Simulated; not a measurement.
# BiCs2NaCl6, r2SCAN: a self-consistent calculation at fixed positions

Program: an electronic-structure code (development build), plane waves with its own PAW datasets. The cell is a known structure type with other elements put in, at an estimated volume. It was generated, and needn't be a real material.

## Input

Lengths are in Å, energies in eV and positions fractional. Keys for the starting density, mixing and convergence are left out.

```yaml
crystal:
  lattice:
    - [0.0, 5.146097, 5.146097]
    - [5.146097, 0.0, 5.146097]
    - [5.146097, 5.146097, 0.0]
  atoms:
    - { symbol: Bi, position: [0.0, 0.0, 0.0] }
    - { symbol: Cs, position: [0.25, 0.25, 0.25] }
    - { symbol: Cs, position: [0.75, 0.75, 0.75] }
    - { symbol: Na, position: [0.5, 0.5, 0.5] }
    - { symbol: Cl, position: [0.76, 0.24, 0.24] }
    - { symbol: Cl, position: [0.24, 0.76, 0.24] }
    - { symbol: Cl, position: [0.24, 0.76, 0.76] }
    - { symbol: Cl, position: [0.76, 0.24, 0.76] }
    - { symbol: Cl, position: [0.24, 0.24, 0.76] }
    - { symbol: Cl, position: [0.76, 0.76, 0.24] }
kpoints:
  mp_grid: { grid: [3, 3, 3], shift: [0.0, 0.0, 0.0] }
magnetization:
  spin_polarized: false
scf:
  occupations: { method: fermi_dirac }
  lower_state_search: "off"
hamiltonian:
  pseudopotentials: { kind: paw }
  xc: r2scan
basis:
  ecutwfc: 500
```

## Result

- Free energy: -31789.5010 eV per cell, -3178.9501 eV per atom (its zero depends on the PAW datasets)
- Energy extrapolated to zero smearing: -31789.5010 eV per cell
- Valence electrons: 84
- k-points at the start of the run: 4
- Spin: not polarised

Electrons near each atom are the smooth valence density's integral over a sphere (radii in Å: Bi 1.40, Cs 1.40, Na 1.40, Cl 1.28). The spheres may overlap, only waves up to 11 Å⁻¹ are summed, and the values aren't ionic charges.

| Atom | Electrons |
|---|---|
| Bi 1 | 12.99 |
| Cs 2 | 6.69 |
| Cs 3 | 6.69 |
| Na 4 | 8.36 |
| Cl 5 | 6.33 |
| Cl 6 | 6.33 |
| Cl 7 | 6.33 |
| Cl 8 | 6.33 |
| Cl 9 | 6.33 |
| Cl 10 | 6.33 |

Long-wave Fourier components of the smooth valence density, as its integral over the cell times exp(-iG·r), in electrons:

| h k l | d, Å | Re | Im |
|---|---|---|---|
| 0 0 1 | 5.942 | 6.39 | 0.00 |
| 0 1 0 | 5.942 | 6.39 | 0.00 |
| 1 0 0 | 5.942 | 6.39 | 0.00 |
| 1 1 1 | 5.942 | 6.39 | 0.00 |
| 0 1 1 | 5.146 | 18.8 | 0.00 |
| 1 0 1 | 5.146 | 18.8 | 0.00 |
| 1 1 0 | 5.146 | 18.8 | 0.00 |
| 1 2 1 | 3.639 | 15.9 | 0.00 |
| 2 1 1 | 3.639 | 15.9 | 0.00 |
| 0 1 -1 | 3.639 | 15.9 | 0.00 |
| 1 0 -1 | 3.639 | 15.9 | 0.00 |
| 1 1 2 | 3.639 | 15.9 | 0.00 |
| 1 -1 0 | 3.639 | 15.9 | 0.00 |
| 0 1 2 | 3.103 | 0.92 | 0.00 |

This state isn't known to be the ground state.
